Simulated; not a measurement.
# Hg2F2ZnCa2N2, a composed functional: a self-consistent calculation at fixed positions

Program: an electronic-structure code (development build), plane waves with its own PAW datasets. The cell is a stack of two films. It was generated, and needn't be a real material.

## Input

Lengths are in Å, energies in eV and positions fractional. Keys for the starting density, mixing and convergence are left out.

```yaml
crystal:
  lattice:
    - [3.725185, 0.00533, -0.006689]
    - [0.88498, -6.44883, -0.024329]
    - [-0.013212, 0.025961, 7.402975]
  atoms:
    - { symbol: Hg, position: [0.583601, 0.893792, 0.173594] }
    - { symbol: Hg, position: [0.084883, 0.421848, 0.316392] }
    - { symbol: F, position: [0.536516, 0.257005, 0.152605] }
    - { symbol: F, position: [0.093555, 0.78488, 0.27518] }
    - { symbol: Zn, position: [0.614587, 0.427165, 0.727421] }
    - { symbol: Ca, position: [0.926059, 0.837222, 0.879086] }
    - { symbol: Ca, position: [0.31407, 0.069181, 0.572565] }
    - { symbol: "N", position: [0.775971, 0.168591, 0.803364] }
    - { symbol: "N", position: [0.494401, 0.713013, 0.672974] }
kpoints:
  mp_grid: { grid: [5, 3, 3], shift: [0.0, 0.0, 0.0] }
magnetization:
  spin_polarized: false
scf:
  occupations: { method: cold, width: 0.2107 }
  lower_state_search: "off"
hamiltonian:
  pseudopotentials: { kind: paw }
  xc: { exchange: r2scan, correlation: pbe }
basis:
  ecutwfc: 500
```

## Result

- Free energy: -37006.7807 eV per cell, -4111.8645 eV per atom (its zero depends on the PAW datasets)
- Energy extrapolated to zero smearing: -37006.7852 eV per cell
- Valence electrons: 96
- k-points at the start of the run: 23
- Spin: not polarised

Electrons near each atom are the smooth valence density's integral over a sphere (radii in Å: Hg 1.40, F 0.96, Zn 1.40, Ca 1.40, N 1.02). The spheres may overlap, only waves up to 11 Å⁻¹ are summed, and the values aren't ionic charges.

| Atom | Electrons |
|---|---|
| Hg 1 | 18.70 |
| Hg 2 | 18.49 |
| F 3 | 6.67 |
| F 4 | 6.77 |
| Zn 5 | 11.85 |
| Ca 6 | 8.67 |
| Ca 7 | 8.43 |
| N 8 | 4.75 |
| N 9 | 4.66 |

Long-wave Fourier components of the smooth valence density, as its integral over the cell times exp(-iG·r), in electrons:

| h k l | d, Å | Re | Im |
|---|---|---|---|
| 0 0 1 | 7.403 | 0.16 | -15.3 |
| 0 1 0 | 6.450 | 2.89 | 1.68 |
| 0 1 -1 | 4.880 | 6.92 | 9.19 |
| 0 1 1 | 4.846 | 14.9 | 6.51 |
| 0 0 2 | 3.701 | -35.7 | -7.01 |
| 1 0 0 | 3.691 | -8.00 | 4.89 |
| 1 1 0 | 3.408 | -12.4 | 5.47 |
| 1 0 -1 | 3.307 | 5.64 | 21.7 |
| 1 0 1 | 3.300 | -16.2 | 7.57 |
| 0 2 0 | 3.225 | 0.48 | 29.7 |
| 0 1 -2 | 3.220 | 9.50 | 12.9 |
| 0 1 2 | 3.201 | 11.8 | -14.7 |
| 1 1 -1 | 3.103 | -5.56 | -17.0 |
| 1 1 1 | 3.088 | 12.1 | 39.7 |

This state isn't known to be the ground state.
